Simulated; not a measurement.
# Ta2V4, a composed functional: a self-consistent calculation at fixed positions

Program: an electronic-structure code (development build), plane waves with its own PAW datasets. The cell is strained, with displaced atoms. It was generated, and needn't be a real material.

## Input

Lengths are in Å, energies in eV and positions fractional. Keys for the starting density, mixing and convergence are left out.

```yaml
crystal:
  lattice:
    - [-0.000133, 3.563846, 3.558664]
    - [3.547983, 0.002579, 3.555952]
    - [3.555271, 3.568421, -0.004708]
  atoms:
    - { symbol: Ta, position: [0.998211, 0.023932, 0.001157] }
    - { symbol: Ta, position: [0.247289, 0.254149, 0.260017] }
    - { symbol: V, position: [0.623615, 0.647685, 0.58464] }
    - { symbol: V, position: [0.129289, 0.603952, 0.640471] }
    - { symbol: V, position: [0.626957, 0.627554, 0.105725] }
    - { symbol: V, position: [0.611482, 0.127132, 0.598033] }
kpoints:
  mp_grid: { grid: [5, 5, 5], shift: [0.5, 0.5, 0.5] }
magnetization:
  spin_polarized: false
scf:
  occupations: { method: cold, width: 0.0176 }
  lower_state_search: "off"
hamiltonian:
  pseudopotentials: { kind: paw }
  xc: { exchange: r2scan, correlation: pbe }
basis:
  ecutwfc: 500
```

## Result

- Free energy: -31551.4634 eV per cell, -5258.5772 eV per atom (its zero depends on the PAW datasets)
- Energy extrapolated to zero smearing: -31551.4634 eV per cell
- Valence electrons: 78
- k-points at the start of the run: 63
- Spin: not polarised

Electrons near each atom are the smooth valence density's integral over a sphere (radii in Å: Ta 1.40, V 1.40). The spheres may overlap, only waves up to 11 Å⁻¹ are summed, and the values aren't ionic charges.

| Atom | Electrons |
|---|---|
| Ta 1 | 11.14 |
| Ta 2 | 11.14 |
| V 3 | 12.63 |
| V 4 | 12.64 |
| V 5 | 12.63 |
| V 6 | 12.68 |

Long-wave Fourier components of the smooth valence density, as its integral over the cell times exp(-iG·r), in electrons:

| h k l | d, Å | Re | Im |
|---|---|---|---|
| 0 0 1 | 4.116 | -7.12 | 3.59 |
| 1 0 0 | 4.109 | -6.01 | 4.71 |
| 1 1 1 | 4.108 | -3.08 | -8.13 |
| 0 1 0 | 4.104 | -5.52 | 4.02 |
| 1 0 1 | 3.565 | 4.98 | 0.89 |
| 1 1 0 | 3.560 | -3.26 | -1.02 |
| 0 1 1 | 3.552 | -1.14 | -0.63 |
| 0 1 -1 | 2.520 | 9.63 | 0.61 |
| 1 1 2 | 2.519 | 10.2 | -3.37 |
| 2 1 1 | 2.518 | 9.83 | 1.12 |
| 1 0 -1 | 2.517 | 10.0 | -1.39 |
| 1 -1 0 | 2.514 | 10.2 | 2.58 |
| 1 2 1 | 2.512 | 10.0 | -1.87 |
| 1 0 2 | 2.151 | 6.22 | 17.4 |

This state isn't known to be the ground state.
